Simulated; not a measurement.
# Rh8Ba4B8, a composed functional: a self-consistent calculation at fixed positions

Program: an electronic-structure code (development build), plane waves with its own PAW datasets. The cell is disordered. It was generated, and needn't be a real material.

## Input

Lengths are in Å, energies in eV and positions fractional. Keys for the starting density, mixing and convergence are left out.

```yaml
crystal:
  lattice:
    - [6.643218, -1.139513, -1.34806]
    - [-1.028053, 7.977633, -0.456245]
    - [-1.770659, 0.203886, 7.931947]
  atoms:
    - { symbol: Rh, position: [0.904053, 0.187962, 0.361598], spin: 1.0 }
    - { symbol: Rh, position: [0.331183, 0.07925, 0.58924], spin: 1.0 }
    - { symbol: Rh, position: [0.244515, 0.405081, 0.757635], spin: 1.0 }
    - { symbol: Rh, position: [0.015244, 0.101623, 0.991569], spin: 1.0 }
    - { symbol: Rh, position: [0.348806, 0.743006, 0.895874], spin: 1.0 }
    - { symbol: Rh, position: [0.648596, 0.442167, 0.597356], spin: 1.0 }
    - { symbol: Rh, position: [0.661772, 0.593012, 0.89589], spin: 1.0 }
    - { symbol: Rh, position: [0.237187, 0.66041, 0.541587], spin: 1.0 }
    - { symbol: Ba, position: [0.518586, 0.341209, 0.157534] }
    - { symbol: Ba, position: [0.73952, 0.846308, 0.62901] }
    - { symbol: Ba, position: [0.888175, 0.817043, 0.263722] }
    - { symbol: Ba, position: [0.064801, 0.475497, 0.145546] }
    - { symbol: B, position: [0.717171, 0.156796, 0.754201] }
    - { symbol: B, position: [0.561572, 0.976152, 0.302325] }
    - { symbol: B, position: [0.575193, 0.290748, 0.843942] }
    - { symbol: B, position: [0.871269, 0.274542, 0.613696] }
    - { symbol: B, position: [0.266857, 0.36507, 0.480881] }
    - { symbol: B, position: [0.147918, 0.105774, 0.76835] }
    - { symbol: B, position: [0.203655, 0.823513, 0.092205] }
    - { symbol: B, position: [0.256622, 0.090582, 0.2854] }
kpoints:
  mp_grid: { grid: [3, 3, 3], shift: [0.5, 0.0, 0.5] }
magnetization:
  spin_polarized: true
scf:
  occupations: { method: fermi_dirac }
hamiltonian:
  pseudopotentials: { kind: paw }
  xc: { exchange: pbe, correlation: lda }
basis:
  ecutwfc: 420
```

## Result

- Free energy: -76948.2884 eV per cell, -3847.4144 eV per atom (its zero depends on the PAW datasets)
- Energy extrapolated to zero smearing: -76948.0418 eV per cell
- Valence electrons: 200
- k-points at the start of the run: 14
- Spin: collinear, with every site's spin moment under 0.01 μB

Electrons near each atom are the smooth valence density's integral over a sphere (radii in Å: Rh 1.40, Ba 1.40, B 1.15). The spheres may overlap, only waves up to 11 Å⁻¹ are summed, and the values aren't ionic charges.

| Atom | Electrons |
|---|---|
| Rh 1 | 16.22 |
| Rh 2 | 16.13 |
| Rh 3 | 16.27 |
| Rh 4 | 16.18 |
| Rh 5 | 15.98 |
| Rh 6 | 16.16 |
| Rh 7 | 16.28 |
| Rh 8 | 16.09 |
| Ba 9 | 7.51 |
| Ba 10 | 7.51 |
| Ba 11 | 7.53 |
| Ba 12 | 7.52 |
| B 13 | 2.65 |
| B 14 | 2.30 |
| B 15 | 2.55 |
| B 16 | 2.58 |
| B 17 | 2.52 |
| B 18 | 2.41 |
| B 19 | 2.29 |
| B 20 | 2.42 |

Long-wave Fourier components of the smooth valence density, as its integral over the cell times exp(-iG·r), in electrons:

| h k l | d, Å | Re | Im |
|---|---|---|---|
| 0 1 0 | 7.676 | -15.2 | -11.7 |
| 0 0 1 | 7.366 | -8.89 | 31.9 |
| 1 0 -1 | 6.069 | -11.9 | 31.7 |
| 1 0 0 | 5.985 | -0.69 | -16.4 |
| 0 1 -1 | 5.700 | 6.16 | 32.0 |
| 1 -1 0 | 5.619 | 15.7 | 12.4 |
| 1 -1 -1 | 5.305 | 16.6 | -0.66 |
| 0 1 1 | 4.998 | -10.7 | -8.52 |
| 1 1 -1 | 4.356 | -3.16 | -13.7 |
| 1 1 0 | 4.149 | 27.9 | -19.1 |
| 1 0 -2 | 3.976 | 10.9 | -14.6 |
| 1 -1 1 | 3.932 | 19.4 | 18.5 |
| 1 0 1 | 3.906 | 20.2 | -22.6 |
| 0 2 0 | 3.838 | -2.24 | -21.3 |

This state isn't known to be the ground state.
